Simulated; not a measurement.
# B2Rb5P4, PBE: a self-consistent calculation at fixed positions

Program: an electronic-structure code (development build), plane waves with its own PAW datasets. The cell is a crystal's, with a point defect. It was generated, and needn't be a real material.

## Input

Lengths are in Å, energies in eV and positions fractional. Keys for the starting density, mixing and convergence are left out.

```yaml
crystal:
  lattice:
    - [4.853459, 4.66872, 0.045884]
    - [4.741959, -4.553548, 0.38826]
    - [2.922829, 0.3671, -8.377318]
  atoms:
    - { symbol: B, position: [0.209267, 0.7913, 0.760435] }
    - { symbol: B, position: [0.738308, 0.211716, 0.261629] }
    - { symbol: Rb, position: [0.855414, 0.153673, 0.739983] }
    - { symbol: P, position: [0.095975, 0.672964, 0.631904] }
    - { symbol: P, position: [0.357147, 0.892732, 0.846359] }
    - { symbol: P, position: [0.911821, 0.350333, 0.339187] }
    - { symbol: P, position: [0.653672, 0.100923, 0.139693] }
    - { symbol: Rb, position: [0.347274, 0.255741, 0.477759] }
    - { symbol: Rb, position: [0.760513, 0.631624, 0.013827] }
    - { symbol: Rb, position: [0.668435, 0.74407, 0.525059] }
    - { symbol: Rb, position: [0.228325, 0.319503, 0.97619] }
kpoints:
  mp_grid: { grid: [3, 3, 2], shift: [0.0, 0.5, 0.5] }
magnetization:
  spin_polarized: false
scf:
  occupations: { method: fermi_dirac }
  lower_state_search: "off"
hamiltonian:
  pseudopotentials: { kind: paw }
  xc: pbe
basis:
  ecutwfc: 420
```

## Result

- Free energy: -19672.8717 eV per cell, -1788.4429 eV per atom (its zero depends on the PAW datasets)
- Energy extrapolated to zero smearing: -19672.7478 eV per cell
- Valence electrons: 71
- k-points at the start of the run: 9
- Spin: not polarised

Electrons near each atom are the smooth valence density's integral over a sphere (radii in Å: B 1.15, Rb 1.40, P 1.39). The spheres may overlap, only waves up to 11 Å⁻¹ are summed, and the values aren't ionic charges.

| Atom | Electrons |
|---|---|
| B 1 | 3.30 |
| B 2 | 3.27 |
| Rb 3 | 7.46 |
| P 4 | 4.60 |
| P 5 | 4.88 |
| P 6 | 4.55 |
| P 7 | 4.85 |
| Rb 8 | 7.48 |
| Rb 9 | 7.47 |
| Rb 10 | 7.47 |
| Rb 11 | 7.47 |

Long-wave Fourier components of the smooth valence density, as its integral over the cell times exp(-iG·r), in electrons:

| h k l | d, Å | Re | Im |
|---|---|---|---|
| 0 0 1 | 8.482 | -0.50 | 8.19 |
| 0 1 0 | 6.508 | -0.81 | -6.68 |
| 1 0 0 | 6.504 | 0.83 | 6.20 |
| 1 0 1 | 5.951 | 9.49 | 4.28 |
| 0 1 1 | 5.576 | -9.81 | 3.38 |
| 0 1 -1 | 4.831 | 7.01 | -5.30 |
| 1 1 1 | 4.638 | 0.47 | 3.18 |
| 1 0 -1 | 4.621 | -5.12 | -4.19 |
| 1 1 0 | 4.601 | -10.3 | -1.31 |
| 1 -1 0 | 4.600 | 1.33 | 3.51 |
| 0 0 2 | 4.241 | 9.30 | -0.18 |
| 1 -1 1 | 4.181 | -3.78 | -1.23 |
| 1 0 2 | 4.061 | -1.34 | -4.64 |
| 1 -1 -1 | 3.919 | 1.39 | 0.35 |

This state isn't known to be the ground state.
